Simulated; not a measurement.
# Pr2Au2K2O6, revPBE: a self-consistent calculation at fixed positions

Program: an electronic-structure code (development build), plane waves with its own PAW datasets. The cell is a known structure type with other elements put in, at an estimated volume. It was generated, and needn't be a real material.

## Input

Lengths are in Å, energies in eV and positions fractional. Keys for the starting density, mixing and convergence are left out.

```yaml
crystal:
  lattice:
    - [0.0, 4.05821, 0.0]
    - [6.799573, -2.029105, 0.0]
    - [1.980531, 0.0, -7.310756]
  atoms:
    - { symbol: Pr, position: [0.65052, 0.30104, 0.91897] }
    - { symbol: Pr, position: [0.34948, 0.69896, 0.08103] }
    - { symbol: Au, position: [0.00665, 0.0133, 0.22254] }
    - { symbol: Au, position: [0.99335, 0.9867, 0.77746] }
    - { symbol: K, position: [0.35751, 0.71502, 0.56441] }
    - { symbol: K, position: [0.64249, 0.28498, 0.43559] }
    - { symbol: O, position: [0.8322, 0.6644, 0.867] }
    - { symbol: O, position: [0.1678, 0.3356, 0.133] }
    - { symbol: O, position: [0.4938, 0.9876, 0.8011] }
    - { symbol: O, position: [0.5062, 0.0124, 0.1989] }
    - { symbol: O, position: [0.1515, 0.303, 0.7199] }
    - { symbol: O, position: [0.8485, 0.697, 0.2801] }
kpoints:
  mp_grid: { grid: [5, 3, 3], shift: [0.5, 0.0, 0.0] }
magnetization:
  spin_polarized: false
scf:
  occupations: { method: gaussian, width: 0.0146 }
  lower_state_search: "off"
hamiltonian:
  pseudopotentials: { kind: paw }
  xc: revpbe
basis:
  ecutwfc: 420
```

## Result

- Free energy: -46699.5113 eV per cell, -3891.6259 eV per atom (its zero depends on the PAW datasets)
- Energy extrapolated to zero smearing: -46699.5082 eV per cell
- Valence electrons: 118
- k-points at the start of the run: 23
- Spin: not polarised

Electrons near each atom are the smooth valence density's integral over a sphere (radii in Å: Pr 1.40, Au 1.40, K 1.40, O 0.95). The spheres may overlap, only waves up to 11 Å⁻¹ are summed, and the values aren't ionic charges.

| Atom | Electrons |
|---|---|
| Pr 1 | 10.39 |
| Pr 2 | 10.39 |
| Au 3 | 18.16 |
| Au 4 | 18.16 |
| K 5 | 7.86 |
| K 6 | 7.86 |
| O 7 | 5.61 |
| O 8 | 5.61 |
| O 9 | 5.71 |
| O 10 | 5.71 |
| O 11 | 5.61 |
| O 12 | 5.61 |

Long-wave Fourier components of the smooth valence density, as its integral over the cell times exp(-iG·r), in electrons:

| h k l | d, Å | Re | Im |
|---|---|---|---|
| 0 0 1 | 7.311 | 19.8 | 0.00 |
| 0 1 0 | 6.563 | 25.6 | 0.00 |
| 0 1 1 | 5.677 | 6.71 | 0.00 |
| 0 1 -1 | 4.351 | 0.79 | 0.00 |
| 1 0 0 | 3.877 | 12.3 | 0.00 |
| 1 -1 0 | 3.877 | 12.3 | 0.00 |
| 0 0 2 | 3.655 | -28.0 | 0.00 |
| 0 1 2 | 3.621 | -27.1 | 0.00 |
| 1 0 1 | 3.540 | 2.16 | 0.00 |
| 1 -1 -1 | 3.540 | 2.16 | 0.00 |
| 0 2 1 | 3.337 | -1.24 | 0.00 |
| 1 0 -1 | 3.321 | 4.01 | 0.00 |
| 1 -1 1 | 3.321 | 4.01 | 0.00 |
| 0 2 0 | 3.281 | 2.05 | 0.00 |

This state isn't known to be the ground state.
